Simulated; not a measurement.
# KBrO3, PBE: a self-consistent calculation at fixed positions

Program: an electronic-structure code (development build), plane waves with its own PAW datasets. The cell is disordered. It was generated, and needn't be a real material.

## Input

Lengths are in Å, energies in eV and positions fractional. Keys for the starting density, mixing and convergence are left out.

```yaml
crystal:
  lattice:
    - [4.62996, 0.071372, 1.397529]
    - [-0.054859, 4.414468, 0.362955]
    - [0.014047, -1.050408, 4.419438]
  atoms:
    - { symbol: K, position: [0.19362, 0.5658, 0.716385] }
    - { symbol: Br, position: [0.907329, 0.019106, 0.369669] }
    - { symbol: O, position: [0.783434, 0.511663, 0.322784] }
    - { symbol: O, position: [0.523549, 0.138849, 0.188492] }
    - { symbol: O, position: [0.597891, 0.700427, 0.063743] }
kpoints:
  mp_grid: { grid: [4, 4, 4], shift: [0.0, 0.5, 0.5] }
magnetization:
  spin_polarized: false
scf:
  occupations: { method: fermi_dirac }
  lower_state_search: "off"
hamiltonian:
  pseudopotentials: { kind: paw }
  xc: pbe
basis:
  ecutwfc: 420
```

## Result

- Free energy: -6013.7193 eV per cell, -1202.7439 eV per atom (its zero depends on the PAW datasets)
- Energy extrapolated to zero smearing: -6013.6558 eV per cell
- Valence electrons: 34
- k-points at the start of the run: 32
- Spin: not polarised

Electrons near each atom are the smooth valence density's integral over a sphere (radii in Å: K 1.40, Br 1.40, O 0.95). The spheres may overlap, only waves up to 11 Å⁻¹ are summed, and the values aren't ionic charges.

| Atom | Electrons |
|---|---|
| K 1 | 7.84 |
| Br 2 | 5.85 |
| O 3 | 5.29 |
| O 4 | 5.22 |
| O 5 | 5.23 |

Long-wave Fourier components of the smooth valence density, as the integral over the cell of the density times exp(-iG·r), in electrons:

| h k l | d, Å | Re | Im |
|---|---|---|---|
| 1 0 0 | 4.630 | -2.14 | 5.21 |
| 0 1 0 | 4.367 | -5.01 | 3.44 |
| 0 0 1 | 4.300 | 0.07 | -8.19 |
| 1 0 1 | 3.732 | 4.40 | 5.26 |
| 0 1 -1 | 3.353 | 4.41 | 7.81 |
| 1 1 0 | 3.299 | -1.77 | 2.06 |
| 1 -1 0 | 3.068 | -1.71 | 0.92 |
| 1 -1 1 | 2.964 | -6.23 | -1.49 |
| 0 1 1 | 2.839 | -2.33 | -2.20 |
| 1 0 -1 | 2.777 | -16.5 | -3.66 |
| 1 1 1 | 2.726 | -8.40 | 0.07 |
| 1 1 -1 | 2.521 | 2.79 | -4.07 |
| 2 0 1 | 2.339 | 6.51 | -8.44 |
| 2 0 0 | 2.315 | -0.95 | -3.84 |

This state isn't known to be the ground state.
